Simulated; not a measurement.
# P2CoTe4, HSE06: a self-consistent calculation at fixed positions

Program: an electronic-structure code (development build), plane waves with its own PAW datasets. The cell is a known structure type with other elements put in, then strained and with its atoms displaced. It was generated, and needn't be a real material.

## Input

Lengths are in Å, energies in eV and positions fractional. Keys for the starting density, mixing and convergence are left out.

```yaml
crystal:
  lattice:
    - [-0.019864, 5.969024, -0.000439]
    - [5.973298, -0.019864, -0.001951]
    - [2.978704, 2.975028, -6.114871]
  atoms:
    - { symbol: P, position: [0.510781, 0.480842, 0.996349] }
    - { symbol: Co, position: [0.988618, 0.017583, 0.01178] }
    - { symbol: P, position: [0.756283, 0.262433, 0.471296] }
    - { symbol: Te, position: [0.365232, 0.345762, 0.761582] }
    - { symbol: Te, position: [0.661086, 0.117219, 0.254618] }
    - { symbol: Te, position: [0.898297, 0.91387, 0.76468] }
    - { symbol: Te, position: [0.168379, 0.615782, 0.217244] }
kpoints:
  mp_grid: { grid: [2, 2, 2], shift: [0, 0, 0] }
magnetization:
  spin_polarized: false
scf:
  occupations: { method: fermi_dirac }
hamiltonian:
  pseudopotentials: { kind: paw }
  xc: hse06
basis:
  ecutwfc: 420
```

## Result

The hybrid ran on the mesh above. Its free energy and density were then corrected to a 4×4×3 mesh, by adding the change that a PBE run showed between the two meshes.

- Free energy: -34569.7101 eV per cell, -4938.5300 eV per atom (its zero depends on the PAW datasets)
- Valence electrons: 91
- k-points at the start of the run: 8
- Spin: not polarised

Electrons near each atom are the smooth valence density's integral over a sphere (radii in Å: P 1.39, Co 1.39, Te 1.40). The spheres may overlap, only waves up to 11 Å⁻¹ are summed, and the values aren't ionic charges.

| Atom | Electrons |
|---|---|
| P 1 | 4.36 |
| Co 2 | 16.87 |
| P 3 | 4.45 |
| Te 4 | 14.07 |
| Te 5 | 14.22 |
| Te 6 | 14.03 |
| Te 7 | 14.08 |

Long-wave Fourier components of the smooth valence density, as its integral over the cell times exp(-iG·r), in electrons:

| h k l | d, Å | Re | Im |
|---|---|---|---|
| 0 0 1 | 6.114 | 20.4 | -1.50 |
| 0 1 1 | 5.368 | 13.2 | 5.72 |
| 0 1 0 | 5.366 | 15.3 | -9.74 |
| 1 0 1 | 5.364 | 16.2 | -3.49 |
| 1 0 0 | 5.364 | 13.3 | 2.49 |
| 1 -1 0 | 4.236 | 15.1 | 8.82 |
| 1 1 1 | 4.208 | 15.5 | -0.69 |
| 1 -1 -1 | 3.483 | 11.1 | -37.3 |
| 1 -1 1 | 3.482 | 24.3 | 42.8 |
| 1 1 2 | 3.467 | 12.7 | -41.5 |
| 1 1 0 | 3.466 | 23.6 | 39.6 |
| 0 1 2 | 3.368 | 11.4 | 2.39 |
| 1 0 2 | 3.366 | 5.88 | 0.25 |
| 1 0 -1 | 3.366 | 10.7 | -3.86 |

This state isn't known to be the ground state.
